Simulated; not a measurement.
# Mn2Si2F8Ag4, r2SCAN: a self-consistent calculation at fixed positions

Program: an electronic-structure code (development build), plane waves with its own PAW datasets. The cell is a known structure type with other elements put in, at an estimated volume. It was generated, and needn't be a real material.

## Input

Lengths are in Å, energies in eV and positions fractional. Keys for the starting density, mixing and convergence are left out.

```yaml
crystal:
  lattice:
    - [7.24848, 0.0, 0.0]
    - [0.0, 5.713693, 0.0]
    - [0.043066, 0.0, 5.633694]
  atoms:
    - { symbol: Mn, position: [0.0, 0.192, 0.001] }
    - { symbol: Mn, position: [0.5, 0.808, 0.501] }
    - { symbol: Si, position: [0.252, 0.698, 0.022] }
    - { symbol: Si, position: [0.752, 0.302, 0.522] }
    - { symbol: F, position: [0.712, 0.587, 0.429] }
    - { symbol: F, position: [0.212, 0.413, 0.929] }
    - { symbol: Ag, position: [0.5, 0.198, 0.001] }
    - { symbol: Ag, position: [0.0, 0.802, 0.501] }
    - { symbol: F, position: [0.299, 0.705, 0.303] }
    - { symbol: F, position: [0.799, 0.295, 0.803] }
    - { symbol: Ag, position: [0.75, 0.7, 0.0] }
    - { symbol: Ag, position: [0.25, 0.3, 0.5] }
    - { symbol: F, position: [0.95, 0.212, 0.352] }
    - { symbol: F, position: [0.45, 0.788, 0.852] }
    - { symbol: F, position: [0.566, 0.15, 0.44] }
    - { symbol: F, position: [0.066, 0.85, 0.94] }
kpoints:
  mp_grid: { grid: [3, 3, 3], shift: [0.0, 0.0, 0.0] }
magnetization:
  spin_polarized: false
scf:
  occupations: { method: tetrahedron }
  lower_state_search: "off"
hamiltonian:
  pseudopotentials: { kind: paw }
  xc: r2scan
basis:
  ecutwfc: 500
```

## Result

- Free energy: -45964.5385 eV per cell, -2872.7837 eV per atom (its zero depends on the PAW datasets)
- Valence electrons: 170
- k-points at the start of the run: 10
- Spin: not polarised

Electrons near each atom are the smooth valence density's integral over a sphere (radii in Å: Mn 1.40, Si 1.40, F 0.96, Ag 1.40). The spheres may overlap, only waves up to 11 Å⁻¹ are summed, and the values aren't ionic charges.

| Atom | Electrons |
|---|---|
| Mn 1 | 14.55 |
| Mn 2 | 14.55 |
| Si 3 | 5.95 |
| Si 4 | 5.95 |
| F 5 | 6.80 |
| F 6 | 6.80 |
| Ag 7 | 17.93 |
| Ag 8 | 17.93 |
| F 9 | 6.87 |
| F 10 | 6.87 |
| Ag 11 | 17.94 |
| Ag 12 | 17.94 |
| F 13 | 6.78 |
| F 14 | 6.78 |
| F 15 | 6.83 |
| F 16 | 6.83 |

Long-wave Fourier components of the smooth valence density, as its integral over the cell times exp(-iG·r), in electrons:

| h k l | d, Å | Re | Im |
|---|---|---|---|
| 0 1 0 | 5.714 | 4.23 | 0.00 |
| 1 1 0 | 4.487 | -13.3 | -1.11 |
| 1 -1 0 | 4.487 | 13.3 | 1.11 |
| 1 0 1 | 4.465 | -0.60 | 13.1 |
| 1 0 -1 | 4.432 | 2.45 | 14.0 |
| 0 1 1 | 4.012 | 0.71 | -12.5 |
| 0 1 -1 | 4.012 | -0.71 | -12.5 |
| 2 0 0 | 3.624 | 17.6 | -0.17 |
| 1 1 1 | 3.518 | 1.28 | -4.91 |
| 1 -1 1 | 3.518 | 1.28 | -4.91 |
| 1 1 -1 | 3.502 | 0.21 | -1.57 |
| 1 -1 -1 | 3.502 | 0.21 | -1.57 |
| 2 1 0 | 3.060 | 41.2 | -0.70 |
| 2 -1 0 | 3.060 | 41.2 | -0.70 |

This state isn't known to be the ground state.
